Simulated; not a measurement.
# V4C4O12, PBE +U: a self-consistent calculation at fixed positions

Program: an electronic-structure code (development build), plane waves with its own PAW datasets. The cell is a known structure type with other elements put in, at an estimated volume. It was generated, and needn't be a real material.

## Input

Lengths are in Å, energies in eV and positions fractional. Keys for the starting density, mixing and convergence are left out.

```yaml
crystal:
  lattice:
    - [2.40009895, 1.38570001, 5.24313161]
    - [-2.40009996, 4.15710103, 0.0]
    - [7.20029887, -1.38570001, -5.24313161]
  atoms:
    - { symbol: V, position: [0.0, 0.0, 0.0], spin: 2.0 }
    - { symbol: V, position: [0.5, 0.0, 0.5], spin: 2.0 }
    - { symbol: V, position: [0.0, 0.5, 0.5], spin: 2.0 }
    - { symbol: V, position: [0.5, 0.5, 0.0], spin: 2.0 }
    - { symbol: C, position: [0.0, 0.75, 0.25] }
    - { symbol: C, position: [0.5, 0.75, 0.75] }
    - { symbol: C, position: [0.0, 0.25, 0.75] }
    - { symbol: C, position: [0.5, 0.25, 0.25] }
    - { symbol: O, position: [0.134875, 0.75, 0.384875] }
    - { symbol: O, position: [0.634875, 0.75, 0.884875] }
    - { symbol: O, position: [0.0, 0.01975, 0.25] }
    - { symbol: O, position: [0.5, 0.01975, 0.75] }
    - { symbol: O, position: [0.365125, 0.48025, 0.615125] }
    - { symbol: O, position: [0.865125, 0.48025, 0.115125] }
    - { symbol: O, position: [0.365125, 0.25, 0.115125] }
    - { symbol: O, position: [0.865125, 0.25, 0.615125] }
    - { symbol: O, position: [0.0, 0.98025, 0.75] }
    - { symbol: O, position: [0.5, 0.98025, 0.25] }
    - { symbol: O, position: [0.134875, 0.51975, 0.884875] }
    - { symbol: O, position: [0.634875, 0.51975, 0.384875] }
kpoints:
  mp_grid: { grid: [3, 5, 3], shift: [0.5, 0.5, 0.5] }
magnetization:
  spin_polarized: true
scf:
  occupations: { method: cold, width: 0.0141 }
  lower_state_search: full
hamiltonian:
  pseudopotentials: { kind: paw }
  xc: pbe
  hubbard:
    projectors: all-electron-ortho-atomic
    sites: [{ species: V, l: d, u_eff: 1.69 }]
basis:
  ecutwfc: 420
```

## Result

- Free energy: -19461.2298 eV per cell, -973.0615 eV per atom (its zero depends on the PAW datasets)
- Energy extrapolated to zero smearing: -19461.2298 eV per cell
- Valence electrons: 140
- k-points at the start of the run: 23 (the crystal's symmetry wasn't imposed)
- Spin: collinear
- Total spin moment of the cell: about 0.0 μB

Electrons near each atom are the smooth valence density's integral over a sphere (radii in Å: V 1.40, C 1.06, O 0.95). The spheres may overlap, only waves up to 11 Å⁻¹ are summed, and the values aren't ionic charges. The spin moments are the program's own, from other spheres that don't overlap.

| Atom | Electrons | Spin moment, μB |
|---|---|---|
| V 1 | 11.96 | -2.32 |
| V 2 | 11.96 | 2.32 |
| V 3 | 11.96 | -2.32 |
| V 4 | 11.96 | 2.32 |
| C 5 | 5.86 | -0.01 |
| C 6 | 5.86 | 0.01 |
| C 7 | 5.86 | -0.01 |
| C 8 | 5.86 | 0.01 |
| O 9 | 5.96 | 0.00 |
| O 10 | 5.96 | 0.00 |
| O 11 | 5.96 | 0.01 |
| O 12 | 5.96 | -0.01 |
| O 13 | 5.96 | 0.00 |
| O 14 | 5.96 | 0.00 |
| O 15 | 5.96 | 0.00 |
| O 16 | 5.96 | 0.00 |
| O 17 | 5.96 | 0.01 |
| O 18 | 5.96 | -0.01 |
| O 19 | 5.96 | 0.00 |
| O 20 | 5.96 | 0.00 |

Long-wave Fourier components of the smooth valence density, as its integral over the cell times exp(-iG·r), in electrons:

| h k l | d, Å | Re | Im |
|---|---|---|---|
| 1 1 -1 | 3.675 | 13.1 | 0.00 |
| 1 -1 1 | 3.675 | 13.1 | 0.00 |
| 0 0 2 | 3.675 | 13.1 | 0.00 |
| 1 -1 -1 | 2.857 | 52.8 | 0.00 |
| 1 1 -3 | 2.857 | 52.8 | 0.00 |
| 2 0 0 | 2.857 | 52.8 | 0.00 |
| 2 0 -2 | 2.622 | -25.2 | 0.00 |
| 0 2 -2 | 2.400 | 15.7 | 0.00 |
| 1 1 1 | 2.400 | 15.7 | 0.00 |
| 1 -1 3 | 2.400 | 15.7 | 0.00 |
| 1 -2 1 | 2.182 | 30.1 | 0.00 |
| 1 2 -3 | 2.182 | -30.1 | 0.00 |
| 0 1 2 | 2.182 | -30.1 | 0.00 |
| 2 1 0 | 2.182 | 30.1 | 0.00 |

This state isn't known to be the ground state.
